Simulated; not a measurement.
# PbMnRh2, PBE: a self-consistent calculation at fixed positions

Program: an electronic-structure code (development build), plane waves with its own PAW datasets. The cell is strained, with displaced atoms. It was generated, and needn't be a real material.

## Input

Lengths are in Å, energies in eV and positions fractional. Keys for the starting density, mixing and convergence are left out.

```yaml
crystal:
  lattice:
    - [-0.001449, 3.118721, 3.20351]
    - [3.159901, -0.041737, 3.243798]
    - [3.135979, 3.135087, -0.017815]
  atoms:
    - { symbol: Pb, position: [0.537032, 0.461974, 0.497351] }
    - { symbol: Mn, position: [0.029398, 0.958116, 0.005656] }
    - { symbol: Rh, position: [0.272719, 0.266888, 0.198456] }
    - { symbol: Rh, position: [0.70824, 0.740416, 0.80009] }
kpoints:
  mp_grid: { grid: [5, 5, 5], shift: [0.5, 0.5, 0.5] }
magnetization:
  spin_polarized: false
scf:
  occupations: { method: fermi_dirac }
  lower_state_search: "off"
hamiltonian:
  pseudopotentials: { kind: paw }
  xc: pbe
basis:
  ecutwfc: 420
```

## Result

- Free energy: -28609.2199 eV per cell, -7152.3050 eV per atom (its zero depends on the PAW datasets)
- Energy extrapolated to zero smearing: -28609.0552 eV per cell
- Valence electrons: 63
- k-points at the start of the run: 63
- Spin: not polarised

Electrons near each atom are the smooth valence density's integral over a sphere (radii in Å: Pb 1.40, Mn 1.40, Rh 1.40). The spheres may overlap, only waves up to 11 Å⁻¹ are summed, and the values aren't ionic charges.

| Atom | Electrons |
|---|---|
| Pb 1 | 12.35 |
| Mn 2 | 14.42 |
| Rh 3 | 16.34 |
| Rh 4 | 16.35 |

Long-wave Fourier components of the smooth valence density, as its integral over the cell times exp(-iG·r), in electrons:

| h k l | d, Å | Re | Im |
|---|---|---|---|
| 0 1 0 | 3.707 | 0.37 | 0.94 |
| 0 0 1 | 3.670 | 10.4 | -0.53 |
| 1 0 0 | 3.646 | -2.31 | -0.37 |
| 1 1 1 | 3.643 | 1.78 | 0.26 |
| 1 1 0 | 3.232 | -2.93 | 0.10 |
| 0 1 1 | 3.148 | -3.67 | 4.84 |
| 1 0 1 | 3.147 | -4.00 | -5.49 |
| 0 1 -1 | 2.276 | 27.9 | 3.23 |
| 1 2 1 | 2.263 | 28.9 | 4.17 |
| 1 0 -1 | 2.248 | 26.8 | -1.74 |
| 1 -1 0 | 2.235 | 27.5 | -4.63 |
| 2 1 1 | 2.235 | 28.6 | -0.68 |
| 1 1 2 | 2.217 | 27.8 | 0.93 |
| 1 2 0 | 1.955 | 7.60 | 1.54 |

This state isn't known to be the ground state.
